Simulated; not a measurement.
# Nd4Au4Se4, PBE: a self-consistent calculation at fixed positions

Program: an electronic-structure code (development build), plane waves with its own PAW datasets. The cell is a known structure type with other elements put in, at an estimated volume. It was generated, and needn't be a real material.

## Input

Lengths are in Å, energies in eV and positions fractional. Keys for the starting density, mixing and convergence are left out.

```yaml
crystal:
  lattice:
    - [2.34267464, 4.05763478, 0.0]
    - [7.02802594, -4.05763478, 0.0]
    - [0.0, 0.0, 7.69990123]
  atoms:
    - { symbol: Nd, position: [0.0, 0.0, 0.9628], spin: 3.0 }
    - { symbol: Nd, position: [0.5, 0.5, 0.9628], spin: -3.0 }
    - { symbol: Nd, position: [0.0, 0.0, 0.4628], spin: 3.0 }
    - { symbol: Nd, position: [0.5, 0.5, 0.4628], spin: -3.0 }
    - { symbol: Au, position: [0.0, 0.3333, 0.25] }
    - { symbol: Au, position: [0.5, 0.8333, 0.25] }
    - { symbol: Au, position: [0.49995, 0.16665, 0.75] }
    - { symbol: Au, position: [0.99995, 0.66665, 0.75] }
    - { symbol: Se, position: [0.0, 0.3333, 0.6705] }
    - { symbol: Se, position: [0.5, 0.8333, 0.6705] }
    - { symbol: Se, position: [0.49995, 0.16665, 0.1705] }
    - { symbol: Se, position: [0.99995, 0.66665, 0.1705] }
kpoints:
  mp_grid: { grid: [4, 3, 3], shift: [0.5, 0.5, 0.5] }
magnetization:
  spin_polarized: true
scf:
  occupations: { method: fermi_dirac, width: 0.0288 }
hamiltonian:
  pseudopotentials: { kind: paw }
  xc: pbe
basis:
  ecutwfc: 420
```

## Result

- Free energy: -103808.0317 eV per cell, -8650.6693 eV per atom (its zero depends on the PAW datasets)
- Energy extrapolated to zero smearing: -103808.0124 eV per cell
- Valence electrons: 196
- k-points at the start of the run: 18
- Spin: collinear
- Total spin moment of the cell: about 0.0 μB

Electrons near each atom are the smooth valence density's integral over a sphere (radii in Å: Nd 1.40, Au 1.40, Se 1.40). The spheres may overlap, only waves up to 11 Å⁻¹ are summed, and the values aren't ionic charges. The spin moments are the program's own, from other spheres that don't overlap.

| Atom | Electrons | Spin moment, μB |
|---|---|---|
| Nd 1 | 11.53 | 3.43 |
| Nd 2 | 11.53 | -3.43 |
| Nd 3 | 11.53 | 3.44 |
| Nd 4 | 11.53 | -3.43 |
| Au 5 | 17.88 | 0.01 |
| Au 6 | 17.88 | -0.01 |
| Au 7 | 17.88 | -0.01 |
| Au 8 | 17.88 | 0.01 |
| Se 9 | 15.02 | 0.00 |
| Se 10 | 15.02 | 0.00 |
| Se 11 | 15.02 | 0.00 |
| Se 12 | 15.02 | 0.00 |

Long-wave Fourier components of the smooth valence density, as its integral over the cell times exp(-iG·r), in electrons:

| h k l | d, Å | Re | Im |
|---|---|---|---|
| 1 -1 0 | 4.058 | -18.9 | 0.02 |
| 0 2 0 | 4.058 | -18.9 | -0.03 |
| 1 1 0 | 4.058 | -18.9 | -0.01 |
| 0 0 2 | 3.850 | -52.7 | -26.4 |
| 1 -1 1 | 3.590 | 9.97 | -20.2 |
| 1 -1 -1 | 3.590 | -9.96 | -20.2 |
| 0 2 1 | 3.590 | 9.96 | -20.2 |
| 0 2 -1 | 3.590 | -9.96 | -20.2 |
| 1 1 1 | 3.590 | -9.97 | 20.1 |
| 1 1 -1 | 3.590 | 9.96 | 20.2 |
| 1 -1 2 | 2.793 | 54.6 | 28.2 |
| 1 -1 -2 | 2.793 | 54.7 | -28.2 |
| 0 2 2 | 2.793 | 54.7 | 28.2 |
| 0 2 -2 | 2.793 | 54.7 | -28.2 |

This state isn't known to be the ground state. An open f shell has many self-consistent states, and a run often ends in a higher one.
